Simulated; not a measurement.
# Ga4La, r2SCAN: a self-consistent calculation at fixed positions

Program: an electronic-structure code (development build), plane waves with its own PAW datasets. The cell is a crystal's, with a point defect. It was generated, and needn't be a real material.

## Input

Lengths are in Å, energies in eV and positions fractional. Keys for the starting density, mixing and convergence are left out.

```yaml
crystal:
  lattice:
    - [4.860543, -0.008568, 0.070654]
    - [-2.437692, 4.027678, -0.061101]
    - [0.134031, -0.056457, 8.955159]
  atoms:
    - { symbol: Ga, position: [0.367863, 0.679844, 0.245776] }
    - { symbol: Ga, position: [0.343622, 0.661469, 0.745932] }
    - { symbol: Ga, position: [0.666283, 0.337144, 0.252899] }
    - { symbol: Ga, position: [0.643739, 0.3127, 0.748491] }
    - { symbol: La, position: [0.992856, 0.993217, 0.001358] }
kpoints:
  mp_grid: { grid: [4, 5, 2], shift: [0.5, 0.5, 0.5] }
magnetization:
  spin_polarized: false
scf:
  occupations: { method: fermi_dirac, width: 0.0244 }
  lower_state_search: "off"
hamiltonian:
  pseudopotentials: { kind: paw }
  xc: r2scan
basis:
  ecutwfc: 500
```

## Result

- Free energy: -21425.4471 eV per cell, -4285.0894 eV per atom (its zero depends on the PAW datasets)
- Energy extrapolated to zero smearing: -21425.4414 eV per cell
- Valence electrons: 63
- k-points at the start of the run: 20
- Spin: not polarised

Electrons near each atom are the smooth valence density's integral over a sphere (radii in Å: Ga 1.40, La 1.40). The spheres may overlap, only waves up to 11 Å⁻¹ are summed, and the values aren't ionic charges.

| Atom | Electrons |
|---|---|
| Ga 1 | 11.81 |
| Ga 2 | 11.78 |
| Ga 3 | 11.78 |
| Ga 4 | 11.79 |
| La 5 | 8.03 |

Long-wave Fourier components of the smooth valence density, as its integral over the cell times exp(-iG·r), in electrons:

| h k l | d, Å | Re | Im |
|---|---|---|---|
| 0 0 1 | 8.952 | 9.16 | -0.08 |
| 0 0 2 | 4.476 | -36.5 | -1.05 |
| 1 -1 0 | 4.165 | -12.4 | 0.90 |
| 1 0 0 | 4.153 | -18.7 | 1.12 |
| 0 1 0 | 4.023 | -13.4 | 0.01 |
| 1 -1 1 | 3.823 | 5.64 | -0.22 |
| 1 0 1 | 3.795 | 7.20 | 0.01 |
| 1 0 -1 | 3.741 | 3.57 | 0.05 |
| 1 -1 -1 | 3.732 | 5.24 | 0.78 |
| 0 1 -1 | 3.687 | 3.99 | 0.18 |
| 0 1 1 | 3.652 | 6.43 | 0.79 |
| 1 -1 2 | 3.099 | 21.4 | -0.51 |
| 1 0 2 | 3.073 | 24.8 | -0.11 |
| 1 0 -2 | 3.017 | 26.2 | -1.03 |

This state isn't known to be the ground state.
